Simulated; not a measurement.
# O6CoReSr2, PBEsol: a self-consistent calculation at fixed positions

Program: an electronic-structure code (development build), plane waves with its own PAW datasets. The cell is strained, with displaced atoms. It was generated, and needn't be a real material.

## Input

Lengths are in Å, energies in eV and positions fractional. Keys for the starting density, mixing and convergence are left out.

```yaml
crystal:
  lattice:
    - [-0.021586, 5.595415, 0.098598]
    - [5.412911, -0.021586, 0.021382]
    - [2.680382, 2.716449, -3.922328]
  atoms:
    - { symbol: O, position: [0.221088, 0.286182, 0.968052] }
    - { symbol: O, position: [0.310705, 0.76984, 0.992616] }
    - { symbol: O, position: [0.737721, 0.719266, 0.036484] }
    - { symbol: O, position: [0.725131, 0.239361, 0.007883] }
    - { symbol: Co, position: [0.997813, 0.013238, 0.989278] }
    - { symbol: Re, position: [0.473238, 0.480479, 0.993317] }
    - { symbol: Sr, position: [0.753776, 0.191732, 0.557343] }
    - { symbol: Sr, position: [0.275471, 0.825568, 0.454657] }
    - { symbol: O, position: [0.282924, 0.280219, 0.452817] }
    - { symbol: O, position: [0.688521, 0.764704, 0.545178] }
kpoints:
  mp_grid: { grid: [4, 4, 5], shift: [0.5, 0.5, 0.5] }
magnetization:
  spin_polarized: false
scf:
  occupations: { method: fermi_dirac }
  lower_state_search: "off"
hamiltonian:
  pseudopotentials: { kind: paw }
  xc: pbesol
basis:
  ecutwfc: 420
```

## Result

- Free energy: -26183.1534 eV per cell, -2618.3153 eV per atom (its zero depends on the PAW datasets)
- Energy extrapolated to zero smearing: -26183.0441 eV per cell
- Valence electrons: 88
- k-points at the start of the run: 40
- Spin: not polarised

Electrons near each atom are the smooth valence density's integral over a sphere (radii in Å: O 0.95, Co 1.39, Re 1.40, Sr 1.40). The spheres may overlap, only waves up to 11 Å⁻¹ are summed, and the values aren't ionic charges.

| Atom | Electrons |
|---|---|
| O 1 | 5.77 |
| O 2 | 5.79 |
| O 3 | 5.64 |
| O 4 | 5.73 |
| Co 5 | 17.09 |
| Re 6 | 15.25 |
| Sr 7 | 8.16 |
| Sr 8 | 8.14 |
| O 9 | 5.76 |
| O 10 | 5.78 |

Long-wave Fourier components of the smooth valence density, as its integral over the cell times exp(-iG·r), in electrons:

| h k l | d, Å | Re | Im |
|---|---|---|---|
| 1 0 0 | 4.654 | -2.67 | -1.35 |
| 1 0 1 | 4.502 | 1.01 | 0.05 |
| 0 1 0 | 4.493 | 7.45 | -2.66 |
| 0 1 1 | 4.460 | 0.54 | -1.43 |
| 0 0 1 | 3.980 | 23.0 | 1.56 |
| 1 -1 0 | 3.905 | 21.9 | 6.76 |
| 1 1 1 | 3.874 | 21.2 | 2.61 |
| 1 1 0 | 2.819 | 18.2 | -1.48 |
| 1 -1 -1 | 2.814 | 21.1 | 0.76 |
| 2 0 1 | 2.796 | 19.9 | 3.35 |
| 1 -1 1 | 2.762 | 16.4 | 1.79 |
| 1 1 2 | 2.735 | 18.3 | 0.16 |
| 0 2 1 | 2.706 | 17.1 | -1.49 |
| 1 0 -1 | 2.431 | 8.20 | -1.11 |

This state isn't known to be the ground state.
